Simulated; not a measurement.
# BaF8Se2, LDA: a self-consistent calculation at fixed positions

Program: an electronic-structure code (development build), plane waves with its own PAW datasets. The cell is a known structure type with other elements put in, at an estimated volume. It was generated, and needn't be a real material.

## Input

Lengths are in Å, energies in eV and positions fractional. Keys for the starting density, mixing and convergence are left out.

```yaml
crystal:
  lattice:
    - [0.0, 5.512967, 0.0]
    - [6.8798, -2.756483, 0.0]
    - [1.949546, 0.0, -4.860911]
  atoms:
    - { symbol: Ba, position: [0.0, 0.0, 0.0] }
    - { symbol: F, position: [0.601, 0.202, 0.0727] }
    - { symbol: F, position: [0.399, 0.798, 0.9273] }
    - { symbol: F, position: [0.7704, 0.5408, 0.1493] }
    - { symbol: F, position: [0.2296, 0.4592, 0.8507] }
    - { symbol: F, position: [0.3872, 0.2308, 0.4677] }
    - { symbol: F, position: [0.1564, 0.7692, 0.5323] }
    - { symbol: F, position: [0.6128, 0.7692, 0.5323] }
    - { symbol: F, position: [0.8436, 0.2308, 0.4677] }
    - { symbol: Se, position: [0.6531, 0.3062, 0.2916] }
    - { symbol: Se, position: [0.3469, 0.6938, 0.7084] }
kpoints:
  mp_grid: { grid: [4, 3, 4], shift: [0.5, 0.0, 0.0] }
magnetization:
  spin_polarized: false
scf:
  occupations: { method: fermi_dirac, width: 0.01 }
  lower_state_search: "off"
hamiltonian:
  pseudopotentials: { kind: paw }
  xc: lda
basis:
  ecutwfc: 420
```

## Result

- Free energy: -22871.1620 eV per cell, -2079.1965 eV per atom (its zero depends on the PAW datasets)
- Energy extrapolated to zero smearing: -22871.1610 eV per cell
- Valence electrons: 98
- k-points at the start of the run: 24
- Spin: not polarised

Electrons near each atom are the smooth valence density's integral over a sphere (radii in Å: Ba 1.40, F 0.96, Se 1.40). The spheres may overlap, only waves up to 11 Å⁻¹ are summed, and the values aren't ionic charges.

| Atom | Electrons |
|---|---|
| Ba 1 | 7.37 |
| F 2 | 6.93 |
| F 3 | 6.93 |
| F 4 | 7.02 |
| F 5 | 7.02 |
| F 6 | 6.97 |
| F 7 | 6.97 |
| F 8 | 6.97 |
| F 9 | 6.97 |
| Se 10 | 21.34 |
| Se 11 | 21.34 |

Long-wave Fourier components of the smooth valence density, as its integral over the cell times exp(-iG·r), in electrons:

| h k l | d, Å | Re | Im |
|---|---|---|---|
| 0 1 0 | 6.385 | -7.89 | 0.00 |
| 1 0 0 | 5.061 | -20.0 | 0.00 |
| 1 -1 0 | 5.061 | -20.0 | 0.00 |
| 0 0 1 | 4.861 | -6.57 | 0.00 |
| 0 1 1 | 4.830 | -29.9 | 0.00 |
| 1 0 1 | 3.797 | 34.9 | 0.00 |
| 1 -1 -1 | 3.797 | 34.9 | 0.00 |
| 1 1 0 | 3.369 | 27.4 | 0.00 |
| 1 -2 0 | 3.369 | 27.4 | 0.00 |
| 0 1 -1 | 3.318 | 27.4 | 0.00 |
| 0 2 1 | 3.289 | 32.9 | 0.00 |
| 1 0 -1 | 3.273 | -27.8 | 0.00 |
| 1 -1 1 | 3.273 | -27.8 | 0.00 |
| 1 1 1 | 3.254 | -0.47 | 0.00 |

This state isn't known to be the ground state.
